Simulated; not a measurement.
# Ca2Al4, PBE: a self-consistent calculation at fixed positions

Program: an electronic-structure code (development build), plane waves with its own PAW datasets. The cell is strained, with displaced atoms. It was generated, and needn't be a real material.

## Input

Lengths are in Å, energies in eV and positions fractional. Keys for the starting density, mixing and convergence are left out.

```yaml
crystal:
  lattice:
    - [-0.098674, 4.072735, 3.802242]
    - [3.867103, -0.139083, 3.842651]
    - [3.888261, 4.134301, -0.16024]
  atoms:
    - { symbol: Ca, position: [0.172985, 0.125082, 0.07078] }
    - { symbol: Ca, position: [0.866606, 0.897396, 0.858622] }
    - { symbol: Al, position: [0.497907, 0.503689, 0.519842] }
    - { symbol: Al, position: [0.986682, 0.534526, 0.514098] }
    - { symbol: Al, position: [0.471956, 0.528482, 0.990753] }
    - { symbol: Al, position: [0.504939, 0.961123, 0.501419] }
kpoints:
  mp_grid: { grid: [4, 4, 4], shift: [0.5, 0.5, 0.5] }
magnetization:
  spin_polarized: false
scf:
  occupations: { method: fermi_dirac }
  lower_state_search: "off"
hamiltonian:
  pseudopotentials: { kind: paw }
  xc: pbe
basis:
  ecutwfc: 420
```

## Result

- Free energy: -5784.9631 eV per cell, -964.1605 eV per atom (its zero depends on the PAW datasets)
- Energy extrapolated to zero smearing: -5784.9184 eV per cell
- Valence electrons: 32
- k-points at the start of the run: 32
- Spin: not polarised

Electrons near each atom are the smooth valence density's integral over a sphere (radii in Å: Ca 1.40, Al 1.40). The spheres may overlap, only waves up to 11 Å⁻¹ are summed, and the values aren't ionic charges.

| Atom | Electrons |
|---|---|
| Ca 1 | 8.54 |
| Ca 2 | 8.53 |
| Al 3 | 2.12 |
| Al 4 | 2.07 |
| Al 5 | 2.09 |
| Al 6 | 2.13 |

Long-wave Fourier components of the smooth valence density, as the integral over the cell of the density times exp(-iG·r), in electrons:

| h k l | d, Å | Re | Im |
|---|---|---|---|
| 0 0 1 | 4.707 | 8.41 | 3.09 |
| 0 1 0 | 4.666 | 8.19 | 0.27 |
| 1 0 0 | 4.614 | 5.38 | -1.19 |
| 1 1 1 | 4.460 | -7.32 | 0.00 |
| 1 0 1 | 4.168 | -0.83 | -0.61 |
| 0 1 1 | 3.925 | 2.47 | -0.31 |
| 1 1 0 | 3.898 | -1.42 | 0.18 |
| 0 1 -1 | 2.921 | 10.4 | -3.18 |
| 1 -1 0 | 2.887 | 10.5 | -0.39 |
| 1 1 2 | 2.829 | -10.2 | -2.62 |
| 1 0 -1 | 2.810 | 9.47 | -3.48 |
| 2 1 1 | 2.778 | -10.2 | 0.75 |
| 1 2 1 | 2.723 | -10.2 | 0.70 |
| 1 -1 1 | 2.526 | 6.01 | 1.03 |

This state isn't known to be the ground state.
